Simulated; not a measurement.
# Cd2Ba4, PBE with spin-orbit coupling: a self-consistent calculation at fixed positions

Program: an electronic-structure code (development build), plane waves with its own PAW datasets. The cell is strained, with displaced atoms. It was generated, and needn't be a real material.

## Input

Lengths are in Å, energies in eV and positions fractional. Keys for the starting density, mixing and convergence are left out.

```yaml
crystal:
  lattice:
    - [-2.319413, 2.185146, 7.863706]
    - [4.323703, 0.016344, -0.09316]
    - [0.032688, 8.651767, 0.034149]
  atoms:
    - { symbol: Cd, position: [0.037398, 0.024824, 0.975275] }
    - { symbol: Cd, position: [0.007724, 0.051703, 0.497616] }
    - { symbol: Ba, position: [0.731233, 0.322471, 0.291744] }
    - { symbol: Ba, position: [0.759849, 0.421746, 0.781558] }
    - { symbol: Ba, position: [0.28345, 0.647597, 0.174429] }
    - { symbol: Ba, position: [0.250087, 0.667686, 0.70579] }
kpoints:
  mp_grid: { grid: [3, 5, 2], shift: [0.0, 0.0, 0.5] }
magnetization:
  noncollinear: true
  spin_orbit: true
scf:
  occupations: { method: gaussian, width: 0.0968 }
hamiltonian:
  pseudopotentials: { kind: paw_fr }
  xc: pbe
basis:
  ecutwfc: 420
```

## Result

- Free energy: -40332.6432 eV per cell, -6722.1072 eV per atom (its zero depends on the PAW datasets)
- Energy extrapolated to zero smearing: -40332.6274 eV per cell
- Valence electrons: 80
- k-points at the start of the run: 15
- Spin: spinor wavefunctions, with every site's spin moment under 0.01 μB

Electrons near each atom are the smooth valence density's integral over a sphere (radii in Å: Cd 1.40, Ba 1.40). The spheres may overlap, only waves up to 11 Å⁻¹ are summed, and the values aren't ionic charges.

| Atom | Electrons |
|---|---|
| Cd 1 | 18.73 |
| Cd 2 | 18.70 |
| Ba 3 | 7.32 |
| Ba 4 | 7.34 |
| Ba 5 | 7.33 |
| Ba 6 | 7.36 |

Long-wave Fourier components of the smooth valence density, as its integral over the cell times exp(-iG·r), in electrons:

| h k l | d, Å | Re | Im |
|---|---|---|---|
| 0 0 1 | 8.320 | 0.80 | 3.41 |
| 1 0 0 | 7.803 | 34.9 | -5.20 |
| 1 0 1 | 6.679 | 0.11 | 0.13 |
| 1 0 -1 | 5.043 | -2.06 | -9.25 |
| 1 -1 0 | 4.211 | 16.0 | 2.36 |
| 1 0 2 | 4.177 | 21.1 | -0.29 |
| 0 0 2 | 4.160 | 14.2 | 2.98 |
| 0 1 0 | 4.119 | 18.2 | -6.00 |
| 2 0 1 | 3.977 | -1.09 | -3.17 |
| 2 0 0 | 3.901 | 10.1 | -7.07 |
| 1 -1 1 | 3.844 | 3.31 | -2.20 |
| 0 1 1 | 3.832 | -2.76 | 4.14 |
| 1 -1 -1 | 3.675 | -1.99 | -6.86 |
| 0 1 -1 | 3.565 | 1.60 | 3.21 |

This state isn't known to be the ground state.
